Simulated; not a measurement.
# O6HfNa2H6, PBE: a self-consistent calculation at fixed positions

Program: an electronic-structure code (development build), plane waves with its own PAW datasets. The cell is a slab in vacuum. It was generated, and needn't be a real material.

## Input

Lengths are in Å, energies in eV and positions fractional. Keys for the starting density, mixing and convergence are left out.

```yaml
crystal:
  lattice:
    - [9.696568, 0.0, 0.0]
    - [-1.731745, -5.52822, 0.0]
    - [0.0, 0.0, 20.25066228]
  atoms:
    - { symbol: O, position: [0.206221, 0.384111, 0.53431385] }
    - { symbol: O, position: [0.73188, 0.213991, 0.47918079] }
    - { symbol: O, position: [0.690375, 0.629811, 0.54961283] }
    - { symbol: O, position: [0.470053, 0.211832, 0.52441234] }
    - { symbol: O, position: [0.487389, 0.662496, 0.45393041] }
    - { symbol: O, position: [0.972325, 0.973317, 0.51507578] }
    - { symbol: Hf, position: [0.605085, 0.435176, 0.47268257] }
    - { symbol: Na, position: [0.083301, 0.660752, 0.51241042] }
    - { symbol: Na, position: [0.582332, 0.93081, 0.55067535] }
    - { symbol: H, position: [0.305677, 0.429651, 0.53319821] }
    - { symbol: H, position: [0.813232, 0.26542, 0.49014935] }
    - { symbol: H, position: [0.798749, 0.68667, 0.55055679] }
    - { symbol: H, position: [0.348701, 0.168564, 0.51927014] }
    - { symbol: H, position: [0.386639, 0.6169, 0.44932465] }
    - { symbol: H, position: [0.859926, 0.91242, 0.50103175] }
kpoints:
  mp_grid: { grid: [2, 3, 1], shift: [0.5, 0.0, 0.0] }
magnetization:
  spin_polarized: false
scf:
  occupations: { method: fermi_dirac }
hamiltonian:
  pseudopotentials: { kind: paw }
  xc: pbe
basis:
  ecutwfc: 420
efield:
  axis: 3
  dipole_correction: true
```

## Result

- Free energy: -22194.9870 eV per cell, -1479.6658 eV per atom (its zero depends on the PAW datasets)
- Energy extrapolated to zero smearing: -22194.9834 eV per cell
- Valence electrons: 86
- k-points at the start of the run: 3
- Spin: not polarised

Electrons near each atom are the smooth valence density's integral over a sphere (radii in Å: O 0.95, Hf 1.40, Na 1.40, H 0.66). The spheres may overlap, only waves up to 11 Å⁻¹ are summed, and the values aren't ionic charges.

| Atom | Electrons |
|---|---|
| O 1 | 5.76 |
| O 2 | 6.06 |
| O 3 | 5.87 |
| O 4 | 5.82 |
| O 5 | 5.90 |
| O 6 | 5.59 |
| Hf 7 | 24.67 |
| Na 8 | 8.24 |
| Na 9 | 8.34 |
| H 10 | 1.21 |
| H 11 | 1.66 |
| H 12 | 0.95 |
| H 13 | 0.69 |
| H 14 | 1.12 |
| H 15 | 0.85 |

Long-wave Fourier components of the smooth valence density, as its integral over the cell times exp(-iG·r), in electrons:

| h k l | d, Å | Re | Im |
|---|---|---|---|
| 0 0 1 | 20.251 | -83.5 | 1.57 |
| 0 0 2 | 10.125 | 76.2 | -2.85 |
| 1 0 0 | 9.253 | -26.4 | 20.1 |
| 1 0 1 | 8.416 | 26.8 | -16.5 |
| 1 0 -1 | 8.416 | 23.4 | -22.2 |
| 1 0 2 | 6.830 | -25.2 | 11.8 |
| 1 0 -2 | 6.830 | -18.2 | 22.8 |
| 0 0 3 | 6.750 | -65.3 | 3.60 |
| 1 -1 0 | 5.529 | 11.2 | -12.7 |
| 0 1 0 | 5.528 | -20.8 | -4.02 |
| 1 0 3 | 5.453 | 21.8 | -6.39 |
| 1 0 -3 | 5.453 | 11.1 | -22.2 |
| 1 -1 1 | 5.334 | -13.3 | 12.1 |
| 1 -1 -1 | 5.334 | -8.15 | 13.5 |

This state isn't known to be the ground state.
